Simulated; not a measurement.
# Rb2F6Ge, a composed functional: a self-consistent calculation at fixed positions

Program: an electronic-structure code (development build), plane waves with its own PAW datasets. The cell matches entry 4124692 of the Crystallography Open Database, at 0.992 times its volume per atom.

## Input

Lengths are in Å, energies in eV and positions fractional. Keys for the starting density, mixing and convergence are left out.

```yaml
crystal:
  lattice:
    - [5.804721, 0.0, 0.0]
    - [-2.90236, 5.027038, 0.0]
    - [0.0, 0.0, 4.777425]
  atoms:
    - { symbol: Rb, position: [0.3333, 0.6667, 0.695] }
    - { symbol: Rb, position: [0.6667, 0.3333, 0.305] }
    - { symbol: F, position: [0.144, 0.856, 0.213] }
    - { symbol: F, position: [0.144, 0.288, 0.213] }
    - { symbol: F, position: [0.712, 0.856, 0.213] }
    - { symbol: F, position: [0.856, 0.144, 0.787] }
    - { symbol: F, position: [0.288, 0.144, 0.787] }
    - { symbol: F, position: [0.856, 0.712, 0.787] }
    - { symbol: Ge, position: [0.0, 0.0, 0.0] }
kpoints:
  mp_grid: { grid: [4, 4, 4], shift: [0.0, 0.0, 0.0] }
magnetization:
  spin_polarized: false
scf:
  occupations: { method: gaussian, width: 0.0511 }
  lower_state_search: "off"
hamiltonian:
  pseudopotentials: { kind: paw }
  xc: { exchange: r2scan, correlation: pbe }
basis:
  ecutwfc: 500
```

## Result

- Free energy: -15726.0392 eV per cell, -1747.3377 eV per atom (its zero depends on the PAW datasets)
- Energy extrapolated to zero smearing: -15726.0392 eV per cell
- Valence electrons: 74
- k-points at the start of the run: 24
- Spin: not polarised

Electrons near each atom are the smooth valence density's integral over a sphere (radii in Å: Rb 1.40, F 0.96, Ge 1.40). The spheres may overlap, only waves up to 11 Å⁻¹ are summed, and the values aren't ionic charges.

| Atom | Electrons |
|---|---|
| Rb 1 | 7.48 |
| Rb 2 | 7.48 |
| F 3 | 6.82 |
| F 4 | 6.82 |
| F 5 | 6.82 |
| F 6 | 6.82 |
| F 7 | 6.82 |
| F 8 | 6.82 |
| Ge 9 | 15.90 |

Long-wave Fourier components of the smooth valence density, as its integral over the cell times exp(-iG·r), in electrons:

| h k l | d, Å | Re | Im |
|---|---|---|---|
| 0 1 0 | 5.027 | 18.1 | 0.00 |
| 1 0 0 | 5.027 | 18.1 | 0.00 |
| 1 -1 0 | 5.027 | 18.1 | 0.00 |
| 0 0 1 | 4.777 | 16.0 | 0.00 |
| 0 1 1 | 3.463 | 13.3 | 0.00 |
| 0 1 -1 | 3.463 | 15.5 | 0.00 |
| 1 0 1 | 3.463 | 15.5 | 0.00 |
| 1 0 -1 | 3.463 | 13.3 | 0.00 |
| 1 -1 1 | 3.463 | 13.3 | 0.00 |
| 1 -1 -1 | 3.463 | 15.5 | 0.00 |
| 1 1 0 | 2.902 | 8.31 | 0.00 |
| 1 -2 0 | 2.902 | 8.31 | 0.00 |
| 2 -1 0 | 2.902 | 8.31 | 0.00 |
| 0 2 0 | 2.514 | -8.16 | 0.00 |

This state isn't known to be the ground state.
